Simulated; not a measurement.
# La, a composed functional: a self-consistent calculation at fixed positions

Program: an electronic-structure code (development build), plane waves with its own PAW datasets. The cell matches entry 4031654 of the Crystallography Open Database, at 0.994 times its volume per atom.

## Input

Lengths are in Å, energies in eV and positions fractional. Keys for the starting density, mixing and convergence are left out.

```yaml
crystal:
  lattice:
    - [0.0, 2.64636747, 2.64636747]
    - [2.64636747, 0.0, 2.64636747]
    - [2.64636747, 2.64636747, 0.0]
  atoms:
    - { symbol: La, position: [0.0, 0.0, 0.0] }
kpoints:
  mp_grid: { grid: [6, 6, 6], shift: [0.0, 0.0, 0.0] }
magnetization:
  spin_polarized: false
scf:
  occupations: { method: fermi_dirac, width: 0.0122 }
  lower_state_search: "off"
hamiltonian:
  pseudopotentials: { kind: paw }
  xc: { exchange: { pbe: 0.49, rpw86: 0.51 }, correlation: pbesol }
basis:
  ecutwfc: 420
```

## Result

- Free energy: -6289.9180 eV per cell, -6289.9180 eV per atom (its zero depends on the PAW datasets)
- Energy extrapolated to zero smearing: -6289.9171 eV per cell
- Valence electrons: 11
- k-points at the start of the run: 16
- Spin: not polarised

Electrons near each atom are the smooth valence density's integral over a sphere (radii in Å: La 1.40). The spheres may overlap, only waves up to 11 Å⁻¹ are summed, and the values aren't ionic charges.

| Atom | Electrons |
|---|---|
| La 1 | 8.28 |

Long-wave Fourier components of the smooth valence density, as its integral over the cell times exp(-iG·r), in electrons:

| h k l | d, Å | Re | Im |
|---|---|---|---|
| 0 0 1 | 3.056 | 4.07 | 0.00 |
| 0 1 0 | 3.056 | 4.07 | 0.00 |
| 1 0 0 | 3.056 | 4.07 | 0.00 |
| 1 1 1 | 3.056 | 4.07 | 0.00 |
| 0 1 1 | 2.646 | 3.11 | 0.00 |
| 1 0 1 | 2.646 | 3.11 | 0.00 |
| 1 1 0 | 2.646 | 3.11 | 0.00 |
| 0 1 -1 | 1.871 | 1.08 | 0.00 |
| 1 0 -1 | 1.871 | 1.08 | 0.00 |
| 1 1 2 | 1.871 | 1.08 | 0.00 |
| 1 2 1 | 1.871 | 1.08 | 0.00 |
| 1 -1 0 | 1.871 | 1.08 | 0.00 |
| 2 1 1 | 1.871 | 1.08 | 0.00 |
| 0 1 2 | 1.596 | 0.30 | 0.00 |

This state isn't known to be the ground state.
